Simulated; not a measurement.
# Cs4P6, ωPBEh: a self-consistent calculation at fixed positions

Program: an electronic-structure code (development build), plane waves with its own PAW datasets. The cell is strained, with displaced atoms. It was generated, and needn't be a real material.

## Input

Lengths are in Å, energies in eV and positions fractional. Keys for the starting density, mixing and convergence are left out.

```yaml
crystal:
  lattice:
    - [-5.018172, -0.012773, 4.745681]
    - [5.024275, 0.004426, 4.75213]
    - [0.015987, 7.538914, 4.742273]
  atoms:
    - { symbol: Cs, position: [0.751448, 0.2496, 0.502136] }
    - { symbol: Cs, position: [0.247605, 0.752078, 0.497376] }
    - { symbol: P, position: [0.116246, 0.124659, 0.138686] }
    - { symbol: P, position: [0.275259, 0.265944, 0.852861] }
    - { symbol: P, position: [0.883342, 0.874195, 0.857517] }
    - { symbol: P, position: [0.726622, 0.730887, 0.148637] }
    - { symbol: P, position: [0.85881, 0.858506, 0.287619] }
    - { symbol: P, position: [0.138906, 0.141828, 0.718191] }
    - { symbol: Cs, position: [0.717342, 0.289886, 0.997112] }
    - { symbol: Cs, position: [0.28495, 0.716544, 0.999777] }
kpoints:
  mp_grid: { grid: [2, 2, 1], shift: [0, 0, 0] }
magnetization:
  spin_polarized: false
scf:
  occupations: { method: fermi_dirac }
hamiltonian:
  pseudopotentials: { kind: paw }
  xc: wpbeh
basis:
  ecutwfc: 420
```

## Result

The hybrid ran on the mesh above. Its free energy and density were then corrected to a 3×3×3 mesh, by adding the change that a PBE run showed between the two meshes.

- Free energy: -27231.9854 eV per cell, -2723.1985 eV per atom (its zero depends on the PAW datasets)
- Valence electrons: 66
- k-points at the start of the run: 4
- Spin: not polarised

Electrons near each atom are the smooth valence density's integral over a sphere (radii in Å: Cs 1.40, P 1.39). The spheres may overlap, only waves up to 11 Å⁻¹ are summed, and the values aren't ionic charges.

| Atom | Electrons |
|---|---|
| Cs 1 | 6.68 |
| Cs 2 | 6.68 |
| P 3 | 4.77 |
| P 4 | 4.74 |
| P 5 | 4.73 |
| P 6 | 4.67 |
| P 7 | 4.75 |
| P 8 | 4.79 |
| Cs 9 | 6.69 |
| Cs 10 | 6.69 |

Long-wave Fourier components of the smooth valence density, as its integral over the cell times exp(-iG·r), in electrons:

| h k l | d, Å | Re | Im |
|---|---|---|---|
| 0 0 1 | 7.543 | 8.89 | 0.18 |
| 0 1 1 | 6.281 | 7.26 | -0.03 |
| 1 0 0 | 6.280 | 7.29 | 0.07 |
| 0 1 0 | 6.276 | 6.95 | 0.07 |
| 1 0 1 | 6.263 | 6.95 | -0.12 |
| 1 -1 0 | 5.021 | -1.01 | -0.30 |
| 1 1 1 | 4.749 | -3.82 | -0.35 |
| 1 -1 -1 | 4.186 | 6.36 | -0.07 |
| 1 -1 1 | 4.173 | 7.19 | -0.13 |
| 1 0 -1 | 4.070 | -6.60 | -0.16 |
| 0 1 2 | 4.067 | -6.71 | 0.07 |
| 0 1 -1 | 4.063 | -7.01 | -0.15 |
| 1 0 2 | 4.056 | -6.04 | -0.08 |
| 1 1 0 | 4.022 | 12.1 | -0.32 |

This state isn't known to be the ground state.
